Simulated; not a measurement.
# F6PtMn, r2SCAN: a self-consistent calculation at fixed positions

Program: an electronic-structure code (development build), plane waves with its own PAW datasets. The cell matches entry 1536610 of the Crystallography Open Database, at 0.980 times its volume per atom.

## Input

Lengths are in Å, energies in eV and positions fractional. Keys for the starting density, mixing and convergence are left out.

```yaml
crystal:
  lattice:
    - [2.52802045, 1.45955683, 4.71168378]
    - [-2.52802045, 1.45955683, 4.71168378]
    - [0.0, -2.91910372, 4.71168378]
  atoms:
    - { symbol: F, position: [0.239, 0.649, 0.872] }
    - { symbol: F, position: [0.872, 0.239, 0.649] }
    - { symbol: F, position: [0.649, 0.872, 0.239] }
    - { symbol: F, position: [0.761, 0.351, 0.128] }
    - { symbol: F, position: [0.128, 0.761, 0.351] }
    - { symbol: F, position: [0.351, 0.128, 0.761] }
    - { symbol: Pt, position: [0.0, 0.0, 0.0] }
    - { symbol: Mn, position: [0.5, 0.5, 0.5] }
kpoints:
  mp_grid: { grid: [4, 4, 4], shift: [0.5, 0.5, 0.5] }
magnetization:
  spin_polarized: true
scf:
  occupations: { method: fermi_dirac }
hamiltonian:
  pseudopotentials: { kind: paw }
  xc: r2scan
basis:
  ecutwfc: 500
```

## Result

- Free energy: -21298.3097 eV per cell, -2662.2887 eV per atom (its zero depends on the PAW datasets)
- Energy extrapolated to zero smearing: -21298.3097 eV per cell
- Valence electrons: 75
- k-points at the start of the run: 12
- Spin: collinear
- Total spin moment of the cell: about 5.0 μB

Electrons near each atom are the smooth valence density's integral over a sphere (radii in Å: F 0.96, Pt 1.40, Mn 1.40). The spheres may overlap, only waves up to 11 Å⁻¹ are summed, and the values aren't ionic charges. The spin moments are the program's own, from other spheres that don't overlap.

| Atom | Electrons | Spin moment, μB |
|---|---|---|
| F 1 | 6.81 | 0.03 |
| F 2 | 6.81 | 0.03 |
| F 3 | 6.81 | 0.03 |
| F 4 | 6.81 | 0.03 |
| F 5 | 6.81 | 0.03 |
| F 6 | 6.81 | 0.03 |
| Pt 7 | 18.10 | 0.11 |
| Mn 8 | 14.35 | 4.09 |

Long-wave Fourier components of the smooth valence density, as its integral over the cell times exp(-iG·r), in electrons:

| h k l | d, Å | Re | Im |
|---|---|---|---|
| 1 1 1 | 4.712 | 4.06 | 0.00 |
| 0 0 1 | 4.183 | 3.44 | 0.00 |
| 0 1 0 | 4.183 | 3.44 | 0.00 |
| 1 0 0 | 4.183 | 3.44 | 0.00 |
| 0 1 1 | 3.722 | 30.2 | 0.00 |
| 1 0 1 | 3.722 | 30.2 | 0.00 |
| 1 1 0 | 3.722 | 30.2 | 0.00 |
| 1 1 2 | 2.750 | 14.1 | 0.00 |
| 1 2 1 | 2.750 | 14.1 | 0.00 |
| 2 1 1 | 2.750 | 14.1 | 0.00 |
| 0 1 -1 | 2.528 | 4.97 | 0.00 |
| 1 0 -1 | 2.528 | 4.97 | 0.00 |
| 1 -1 0 | 2.528 | 4.97 | 0.00 |
| 1 2 2 | 2.375 | -1.51 | 0.00 |

This state isn't known to be the ground state.
